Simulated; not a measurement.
# F6KPbCs2, r2SCAN with spin-orbit coupling: a self-consistent calculation at fixed positions

Program: an electronic-structure code (development build), plane waves with its own PAW datasets. The cell is a known structure type with other elements put in, at an estimated volume. It was generated, and needn't be a real material.

## Input

Lengths are in Å, energies in eV and positions fractional. Keys for the starting density, mixing and convergence are left out.

```yaml
crystal:
  lattice:
    - [0.0, 4.740248, 4.740248]
    - [4.740248, 0.0, 4.740248]
    - [4.740248, 4.740248, 0.0]
  atoms:
    - { symbol: F, position: [0.76, 0.24, 0.24] }
    - { symbol: F, position: [0.24, 0.76, 0.24] }
    - { symbol: F, position: [0.24, 0.76, 0.76] }
    - { symbol: F, position: [0.76, 0.24, 0.76] }
    - { symbol: F, position: [0.24, 0.24, 0.76] }
    - { symbol: F, position: [0.76, 0.76, 0.24] }
    - { symbol: K, position: [0.5, 0.5, 0.5] }
    - { symbol: Pb, position: [0.0, 0.0, 0.0] }
    - { symbol: Cs, position: [0.25, 0.25, 0.25] }
    - { symbol: Cs, position: [0.75, 0.75, 0.75] }
kpoints:
  mp_grid: { grid: [4, 4, 4], shift: [0.0, 0.0, 0.0] }
magnetization:
  noncollinear: true
  spin_orbit: true
scf:
  occupations: { method: fermi_dirac }
hamiltonian:
  pseudopotentials: { kind: paw_fr }
  xc: r2scan
basis:
  ecutwfc: 500
```

## Result

- Free energy: -29643.2352 eV per cell, -2964.3235 eV per atom (its zero depends on the PAW datasets)
- Energy extrapolated to zero smearing: -29643.1705 eV per cell
- Valence electrons: 83
- k-points at the start of the run: 8
- Spin: spinor wavefunctions, with every site's spin moment under 0.01 μB

Electrons near each atom are the smooth valence density's integral over a sphere (radii in Å: F 0.96, K 1.40, Pb 1.40, Cs 1.40). The spheres may overlap, only waves up to 11 Å⁻¹ are summed, and the values aren't ionic charges.

| Atom | Electrons |
|---|---|
| F 1 | 6.69 |
| F 2 | 6.69 |
| F 3 | 6.69 |
| F 4 | 6.69 |
| F 5 | 6.69 |
| F 6 | 6.69 |
| K 7 | 7.95 |
| Pb 8 | 11.85 |
| Cs 9 | 6.68 |
| Cs 10 | 6.68 |

Long-wave Fourier components of the smooth valence density, as its integral over the cell times exp(-iG·r), in electrons:

| h k l | d, Å | Re | Im |
|---|---|---|---|
| 0 1 0 | 5.474 | 6.23 | 0.00 |
| 1 0 0 | 5.474 | 6.23 | 0.00 |
| 1 1 1 | 5.474 | 6.23 | 0.00 |
| 0 0 1 | 5.474 | 6.23 | 0.00 |
| 0 1 1 | 4.740 | 19.2 | 0.00 |
| 1 0 1 | 4.740 | 19.2 | 0.00 |
| 1 1 0 | 4.740 | 19.2 | 0.00 |
| 1 1 2 | 3.352 | 9.57 | 0.00 |
| 1 2 1 | 3.352 | 9.57 | 0.00 |
| 1 -1 0 | 3.352 | 9.57 | 0.00 |
| 2 1 1 | 3.352 | 9.57 | 0.00 |
| 0 1 -1 | 3.352 | 9.57 | 0.00 |
| 1 0 -1 | 3.352 | 9.57 | 0.00 |
| 1 -1 1 | 2.858 | 1.57 | 0.00 |

A later search on this cell and these settings reached a state 3.5 meV per atom lower, so the state above isn't the ground state.
